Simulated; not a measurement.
# O3VCs, PBEsol: a self-consistent calculation at fixed positions

Program: an electronic-structure code (development build), plane waves with its own PAW datasets. The cell is a known structure type with other elements put in, then strained and with its atoms displaced. It was generated, and needn't be a real material.

## Input

Lengths are in Å, energies in eV and positions fractional. Keys for the starting density, mixing and convergence are left out.

```yaml
crystal:
  lattice:
    - [4.318071, 0.046655, -0.027091]
    - [0.046655, 4.287118, 0.02479]
    - [-0.027091, 0.02479, 4.345948]
  atoms:
    - { symbol: O, position: [0.455683, 0.523768, 0.972169] }
    - { symbol: O, position: [0.970133, 0.544359, 0.504192] }
    - { symbol: O, position: [0.487648, 0.993622, 0.48307] }
    - { symbol: V, position: [0.529574, 0.479593, 0.509417] }
    - { symbol: Cs, position: [0.993012, 0.944173, 0.001598] }
kpoints:
  mp_grid: { grid: [4, 4, 4], shift: [0.5, 0.5, 0.5] }
magnetization:
  spin_polarized: false
scf:
  occupations: { method: cold, width: 0.0142 }
  lower_state_search: "off"
hamiltonian:
  pseudopotentials: { kind: paw }
  xc: pbesol
basis:
  ecutwfc: 420
```

## Result

- Free energy: -10153.4599 eV per cell, -2030.6920 eV per atom (its zero depends on the PAW datasets)
- Energy extrapolated to zero smearing: -10153.4599 eV per cell
- Valence electrons: 40
- k-points at the start of the run: 32
- Spin: not polarised

Electrons near each atom are the smooth valence density's integral over a sphere (radii in Å: O 0.95, V 1.40, Cs 1.40). The spheres may overlap, only waves up to 11 Å⁻¹ are summed, and the values aren't ionic charges.

| Atom | Electrons |
|---|---|
| O 1 | 5.45 |
| O 2 | 5.48 |
| O 3 | 5.45 |
| V 4 | 12.01 |
| Cs 5 | 6.75 |

Long-wave Fourier components of the smooth valence density, as its integral over the cell times exp(-iG·r), in electrons:

| h k l | d, Å | Re | Im |
|---|---|---|---|
| 0 0 1 | 4.346 | -9.99 | 1.08 |
| 1 0 0 | 4.317 | -9.71 | 1.25 |
| 0 1 0 | 4.286 | -9.89 | 2.89 |
| 1 0 -1 | 3.082 | 6.92 | -2.43 |
| 1 1 0 | 3.075 | 6.60 | 1.13 |
| 0 1 1 | 3.070 | 6.46 | -0.55 |
| 1 0 1 | 3.043 | 6.97 | -3.84 |
| 0 1 -1 | 3.034 | 6.49 | 3.26 |
| 1 -1 0 | 3.009 | 6.23 | -3.80 |
| 1 1 -1 | 2.511 | 6.17 | 0.35 |
| 1 1 1 | 2.510 | 5.93 | 3.17 |
| 1 -1 -1 | 2.494 | 5.82 | 3.77 |
| 1 -1 1 | 2.454 | 5.40 | 6.37 |
| 0 0 2 | 2.173 | 16.7 | 0.91 |

This state isn't known to be the ground state.
